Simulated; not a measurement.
# MgCl2O2H4Ag, r2SCAN: a self-consistent calculation at fixed positions

Program: an electronic-structure code (development build), plane waves with its own PAW datasets. The cell is a crystal's, with a point defect. It was generated, and needn't be a real material.

## Input

Lengths are in Å, energies in eV and positions fractional. Keys for the starting density, mixing and convergence are left out.

```yaml
crystal:
  lattice:
    - [4.020604, 4.495634, -0.139693]
    - [3.881356, -4.375294, 0.264014]
    - [0.547089, 0.179439, -3.81145]
  atoms:
    - { symbol: Mg, position: [0.992824, 0.00873, 0.995022] }
    - { symbol: Cl, position: [0.254719, 0.253829, 0.419043] }
    - { symbol: Cl, position: [0.759906, 0.754628, 0.575863] }
    - { symbol: O, position: [0.243593, 0.783463, 0.005803] }
    - { symbol: O, position: [0.763463, 0.242572, 0.986207] }
    - { symbol: H, position: [0.388223, 0.770179, 0.83561] }
    - { symbol: H, position: [0.239116, 0.60087, 0.105731] }
    - { symbol: H, position: [0.607027, 0.235604, 0.142466] }
    - { symbol: H, position: [0.756987, 0.384454, 0.852091] }
    - { symbol: Ag, position: [0.901132, 0.399467, 0.401297] }
kpoints:
  mp_grid: { grid: [3, 3, 5], shift: [0.5, 0.5, 0.0] }
magnetization:
  spin_polarized: false
scf:
  occupations: { method: fermi_dirac }
  lower_state_search: "off"
hamiltonian:
  pseudopotentials: { kind: paw }
  xc: r2scan
total_charge: 1
basis:
  ecutwfc: 500
```

## Result

- Free energy: -12907.5840 eV per cell, -1290.7584 eV per atom (its zero depends on the PAW datasets)
- Energy extrapolated to zero smearing: -12907.5840 eV per cell
- Valence electrons: 58
- k-points at the start of the run: 23
- Spin: not polarised

Electrons near each atom are the smooth valence density's integral over a sphere (radii in Å: Mg 1.40, Cl 1.28, O 0.95, H 0.66, Ag 1.40). The spheres may overlap, only waves up to 11 Å⁻¹ are summed, and the values aren't ionic charges.

| Atom | Electrons |
|---|---|
| Mg 1 | 8.84 |
| Cl 2 | 6.21 |
| Cl 3 | 6.22 |
| O 4 | 5.84 |
| O 5 | 6.01 |
| H 6 | 0.91 |
| H 7 | 0.72 |
| H 8 | 0.87 |
| H 9 | 1.05 |
| Ag 10 | 18.26 |

Long-wave Fourier components of the smooth valence density, as its integral over the cell times exp(-iG·r), in electrons:

| h k l | d, Å | Re | Im |
|---|---|---|---|
| 1 0 0 | 5.920 | 22.1 | 9.99 |
| 0 1 0 | 5.812 | -4.44 | -10.4 |
| 1 -1 0 | 4.420 | -9.52 | 0.15 |
| 1 1 0 | 3.919 | 5.26 | -14.4 |
| 0 0 1 | 3.808 | -0.72 | -7.89 |
| 1 0 1 | 3.455 | -1.87 | -12.5 |
| 0 1 1 | 3.234 | 8.68 | 12.3 |
| 0 1 -1 | 3.138 | 24.2 | -0.61 |
| 1 -1 1 | 3.024 | 1.43 | 7.33 |
| 1 0 -1 | 2.998 | -1.50 | -0.24 |
| 2 0 0 | 2.960 | -5.51 | 13.5 |
| 1 1 1 | 2.919 | 19.4 | 11.3 |
| 0 2 0 | 2.906 | -5.24 | 12.9 |
| 2 -1 0 | 2.775 | -3.48 | -5.95 |

This state isn't known to be the ground state.
